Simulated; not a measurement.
# Sr2O3Ir, PBE +U: a self-consistent calculation at fixed positions

Program: an electronic-structure code (development build), plane waves with its own PAW datasets. The cell is a known structure type with other elements put in, at an estimated volume. It was generated, and needn't be a real material.

## Input

Lengths are in Å, energies in eV and positions fractional. Keys for the starting density, mixing and convergence are left out.

```yaml
crystal:
  lattice:
    - [2.478433, 2.539262, 0.0]
    - [2.478433, -2.539262, 0.0]
    - [1.568511, 0.0, -11.090337]
  atoms:
    - { symbol: Sr, position: [0.433, 0.433, 0.728] }
    - { symbol: Sr, position: [0.567, 0.567, 0.272] }
    - { symbol: O, position: [0.0, 0.0, 0.657] }
    - { symbol: O, position: [0.0, 0.0, 0.343] }
    - { symbol: Ir, position: [0.0, 0.0, 0.5] }
    - { symbol: O, position: [0.5, 0.5, 0.5] }
kpoints:
  mp_grid: { grid: [5, 5, 2], shift: [0.5, 0.5, 0.0] }
magnetization:
  spin_polarized: true
scf:
  occupations: { method: fermi_dirac }
hamiltonian:
  pseudopotentials: { kind: paw }
  xc: pbe
  hubbard:
    projectors: all-electron-ortho-atomic
    sites: [{ species: Ir, l: d, u_eff: 2.08 }]
    double_counting: amf
basis:
  ecutwfc: 420
```

## Result

- Free energy: -20725.3001 eV per cell, -3454.2167 eV per atom (its zero depends on the PAW datasets)
- Energy extrapolated to zero smearing: -20725.2677 eV per cell
- Valence electrons: 55
- k-points at the start of the run: 18
- Spin: collinear
- Total spin moment of the cell: about 1.8 μB

Electrons near each atom are the smooth valence density's integral over a sphere (radii in Å: Sr 1.40, O 0.95, Ir 1.40). The spheres may overlap, only waves up to 11 Å⁻¹ are summed, and the values aren't ionic charges. The spin moments are the program's own, from other spheres that don't overlap.

| Atom | Electrons | Spin moment, μB |
|---|---|---|
| Sr 1 | 8.07 | 0.01 |
| Sr 2 | 8.07 | 0.01 |
| O 3 | 5.85 | 0.17 |
| O 4 | 5.85 | 0.17 |
| Ir 5 | 16.66 | 0.69 |
| O 6 | 5.48 | 0.02 |

Eigenvalues of the Hubbard occupation matrices (spin up; spin down):

- Ir 5 5d: 0.47 0.85 0.97 0.97 0.99; 0.32 0.36 0.48 0.88 0.99

Long-wave Fourier components of the smooth valence density, as its integral over the cell times exp(-iG·r), in electrons:

| h k l | d, Å | Re | Im |
|---|---|---|---|
| 0 0 1 | 11.090 | -31.2 | 0.00 |
| 0 0 2 | 5.545 | 1.25 | 0.00 |
| 0 0 3 | 3.697 | -1.92 | 0.00 |
| 0 1 0 | 3.529 | 6.17 | 0.00 |
| 1 0 0 | 3.529 | 6.17 | 0.00 |
| 0 1 1 | 3.465 | -5.85 | 0.00 |
| 1 0 1 | 3.465 | -5.85 | 0.00 |
| 0 1 -1 | 3.269 | -13.9 | 0.00 |
| 1 0 -1 | 3.269 | -13.9 | 0.00 |
| 0 1 2 | 3.123 | 9.35 | 0.00 |
| 1 0 2 | 3.123 | 9.35 | 0.00 |
| 0 1 -2 | 2.850 | 10.2 | 0.00 |
| 1 0 -2 | 2.850 | 10.2 | 0.00 |
| 0 0 4 | 2.773 | 14.9 | 0.00 |

This state isn't known to be the ground state.
